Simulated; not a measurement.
# O2Na5SCo, r2SCAN: a self-consistent calculation at fixed positions

Program: an electronic-structure code (development build), plane waves with its own PAW datasets. The cell is a known structure type with other elements put in, at an estimated volume. It was generated, and needn't be a real material.

## Input

Lengths are in Å, energies in eV and positions fractional. Keys for the starting density, mixing and convergence are left out.

```yaml
crystal:
  lattice:
    - [4.592773, 0.0, 0.0]
    - [0.0, 4.592773, 0.0]
    - [0.0, 0.0, 8.16073]
  atoms:
    - { symbol: O, position: [0.0, 0.0, 0.2191] }
    - { symbol: O, position: [0.0, 0.0, 0.7809] }
    - { symbol: Na, position: [0.0, 0.5, 0.2575] }
    - { symbol: Na, position: [0.5, 0.0, 0.2575] }
    - { symbol: Na, position: [0.0, 0.5, 0.7425] }
    - { symbol: Na, position: [0.5, 0.0, 0.7425] }
    - { symbol: S, position: [0.5, 0.5, 0.5] }
    - { symbol: Na, position: [0.0, 0.0, 0.5] }
    - { symbol: Co, position: [0.0, 0.0, 0.0] }
kpoints:
  mp_grid: { grid: [4, 4, 3], shift: [0.5, 0.5, 0.5] }
magnetization:
  spin_polarized: false
scf:
  occupations: { method: fermi_dirac, width: 0.0291 }
  lower_state_search: "off"
hamiltonian:
  pseudopotentials: { kind: paw }
  xc: r2scan
basis:
  ecutwfc: 500
```

## Result

- Free energy: -14621.9398 eV per cell, -1624.6600 eV per atom (its zero depends on the PAW datasets)
- Energy extrapolated to zero smearing: -14621.9029 eV per cell
- Valence electrons: 80
- k-points at the start of the run: 6
- Spin: not polarised

Electrons near each atom are the smooth valence density's integral over a sphere (radii in Å: O 0.95, Na 1.40, S 1.32, Co 1.39). The spheres may overlap, only waves up to 11 Å⁻¹ are summed, and the values aren't ionic charges.

| Atom | Electrons |
|---|---|
| O 1 | 5.69 |
| O 2 | 5.69 |
| Na 3 | 8.35 |
| Na 4 | 8.35 |
| Na 5 | 8.35 |
| Na 6 | 8.35 |
| S 7 | 5.27 |
| Na 8 | 8.35 |
| Co 9 | 17.19 |

Long-wave Fourier components of the smooth valence density, as its integral over the cell times exp(-iG·r), in electrons:

| h k l | d, Å | Re | Im |
|---|---|---|---|
| 0 0 1 | 8.161 | 2.93 | 0.00 |
| 0 1 0 | 4.593 | 28.9 | 0.00 |
| 1 0 0 | 4.593 | 28.9 | 0.00 |
| 0 0 2 | 4.080 | -13.5 | 0.00 |
| 0 1 1 | 4.003 | 12.8 | 0.00 |
| 0 1 -1 | 4.003 | 12.8 | 0.00 |
| 1 0 1 | 4.003 | 12.8 | 0.00 |
| 1 0 -1 | 4.003 | 12.8 | 0.00 |
| 1 1 0 | 3.248 | 4.97 | 0.00 |
| 1 -1 0 | 3.248 | 4.97 | 0.00 |
| 0 1 2 | 3.050 | 8.00 | 0.00 |
| 0 1 -2 | 3.050 | 8.00 | 0.00 |
| 1 0 2 | 3.050 | 8.00 | 0.00 |
| 1 0 -2 | 3.050 | 8.00 | 0.00 |

This state isn't known to be the ground state.
